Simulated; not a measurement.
# HfCo2Sn, PBE: a self-consistent calculation at fixed positions

Program: an electronic-structure code (development build), plane waves with its own PAW datasets. The cell is strained, with displaced atoms. It was generated, and needn't be a real material.

## Input

Lengths are in Å, energies in eV and positions fractional. Keys for the starting density, mixing and convergence are left out.

```yaml
crystal:
  lattice:
    - [-0.125611, 3.193073, 3.128649]
    - [3.256016, 0.01791, 2.985129]
    - [3.373126, 3.166662, -0.0992]
  atoms:
    - { symbol: Hf, position: [0.009456, 0.014851, 0.999854] }
    - { symbol: Co, position: [0.213431, 0.263854, 0.283369] }
    - { symbol: Co, position: [0.749789, 0.788596, 0.730091] }
    - { symbol: Sn, position: [0.472601, 0.517143, 0.516142] }
kpoints:
  mp_grid: { grid: [5, 5, 5], shift: [0.5, 0.0, 0.5] }
magnetization:
  spin_polarized: false
scf:
  occupations: { method: fermi_dirac }
  lower_state_search: "off"
hamiltonian:
  pseudopotentials: { kind: paw }
  xc: pbe
basis:
  ecutwfc: 420
```

## Result

- Free energy: -31998.8254 eV per cell, -7999.7064 eV per atom (its zero depends on the PAW datasets)
- Energy extrapolated to zero smearing: -31998.7519 eV per cell
- Valence electrons: 74
- k-points at the start of the run: 63
- Spin: not polarised

Electrons near each atom are the smooth valence density's integral over a sphere (radii in Å: Hf 1.40, Co 1.39, Sn 1.40). The spheres may overlap, only waves up to 11 Å⁻¹ are summed, and the values aren't ionic charges.

| Atom | Electrons |
|---|---|
| Hf 1 | 23.98 |
| Co 2 | 16.67 |
| Co 3 | 16.65 |
| Sn 4 | 12.38 |

Long-wave Fourier components of the smooth valence density, as the integral over the cell of the density times exp(-iG·r), in electrons:

| h k l | d, Å | Re | Im |
|---|---|---|---|
| 1 0 0 | 3.820 | 13.4 | -2.50 |
| 0 0 1 | 3.777 | 5.46 | 1.20 |
| 1 1 1 | 3.631 | 9.05 | -2.53 |
| 0 1 0 | 3.601 | 12.0 | -1.14 |
| 0 1 1 | 3.370 | 1.28 | 1.91 |
| 1 0 1 | 3.171 | 0.57 | -2.37 |
| 1 1 0 | 3.100 | 0.67 | -0.93 |
| 1 0 -1 | 2.372 | 41.4 | 4.17 |
| 1 -1 0 | 2.311 | 40.7 | 8.14 |
| 1 1 2 | 2.307 | 41.0 | -5.80 |
| 2 1 1 | 2.232 | 40.0 | -1.55 |
| 0 1 -1 | 2.201 | 39.2 | -3.76 |
| 1 2 1 | 2.201 | 38.7 | -9.32 |
| 1 -1 -1 | 2.053 | 3.72 | -2.85 |

This state isn't known to be the ground state. Spin polarisation was switched off, and a magnetic state may lie much lower.
